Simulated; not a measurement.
# Pd2Si2La, a composed functional: a self-consistent calculation at fixed positions

Program: an electronic-structure code (development build), plane waves with its own PAW datasets. The cell is strained, with displaced atoms. It was generated, and needn't be a real material.

## Input

Lengths are in Å, energies in eV and positions fractional. Keys for the starting density, mixing and convergence are left out.

```yaml
crystal:
  lattice:
    - [0.000602, 4.38376, 0.014204]
    - [4.363298, 0.000602, -0.028598]
    - [2.215033, 2.17575, -5.090669]
  atoms:
    - { symbol: Pd, position: [0.728755, 0.25735, 0.498507] }
    - { symbol: Pd, position: [0.228885, 0.784569, 0.466907] }
    - { symbol: Si, position: [0.370392, 0.407934, 0.266039] }
    - { symbol: Si, position: [0.601789, 0.610022, 0.74621] }
    - { symbol: La, position: [0.022465, 0.124667, 0.988115] }
kpoints:
  mp_grid: { grid: [3, 3, 2], shift: [0, 0, 0] }
magnetization:
  spin_polarized: false
scf:
  occupations: { method: fermi_dirac }
hamiltonian:
  pseudopotentials: { kind: paw }
  xc:
    exchange: pbe
    correlation: pbe
    exx: { coeff: 0.478, omega: 0.159 }
basis:
  ecutwfc: 420
```

## Result

The hybrid ran on the mesh above. Its free energy and density were then corrected to a 5×5×4 mesh, by adding the change that a PBE run showed between the two meshes.

- Free energy: -21492.0045 eV per cell, -4298.4009 eV per atom (its zero depends on the PAW datasets)
- Valence electrons: 55
- k-points at the start of the run: 10
- Spin: not polarised

Electrons near each atom are the smooth valence density's integral over a sphere (radii in Å: Pd 1.40, Si 1.40, La 1.40). The spheres may overlap, only waves up to 11 Å⁻¹ are summed, and the values aren't ionic charges.

| Atom | Electrons |
|---|---|
| Pd 1 | 17.55 |
| Pd 2 | 17.55 |
| Si 3 | 3.50 |
| Si 4 | 3.37 |
| La 5 | 8.14 |

Long-wave Fourier components of the smooth valence density, as the integral over the cell of the density times exp(-iG·r), in electrons:

| h k l | d, Å | Re | Im |
|---|---|---|---|
| 0 0 1 | 5.083 | -23.4 | -2.75 |
| 1 0 0 | 4.035 | 2.91 | -1.12 |
| 0 1 1 | 4.029 | 2.76 | -3.74 |
| 1 0 1 | 4.016 | 0.79 | -1.22 |
| 0 1 0 | 3.990 | 3.38 | -4.33 |
| 1 1 1 | 3.093 | -19.0 | -5.72 |
| 1 -1 0 | 3.092 | -17.6 | -3.50 |
| 0 1 2 | 2.693 | 1.36 | -2.29 |
| 1 0 -1 | 2.689 | 6.16 | -0.49 |
| 1 0 2 | 2.673 | 8.14 | 1.47 |
| 0 1 -1 | 2.659 | -0.92 | -1.42 |
| 1 -1 -1 | 2.658 | 23.2 | 4.88 |
| 1 1 2 | 2.648 | 22.1 | 2.46 |
| 1 1 0 | 2.637 | 23.0 | -2.30 |

This state isn't known to be the ground state.
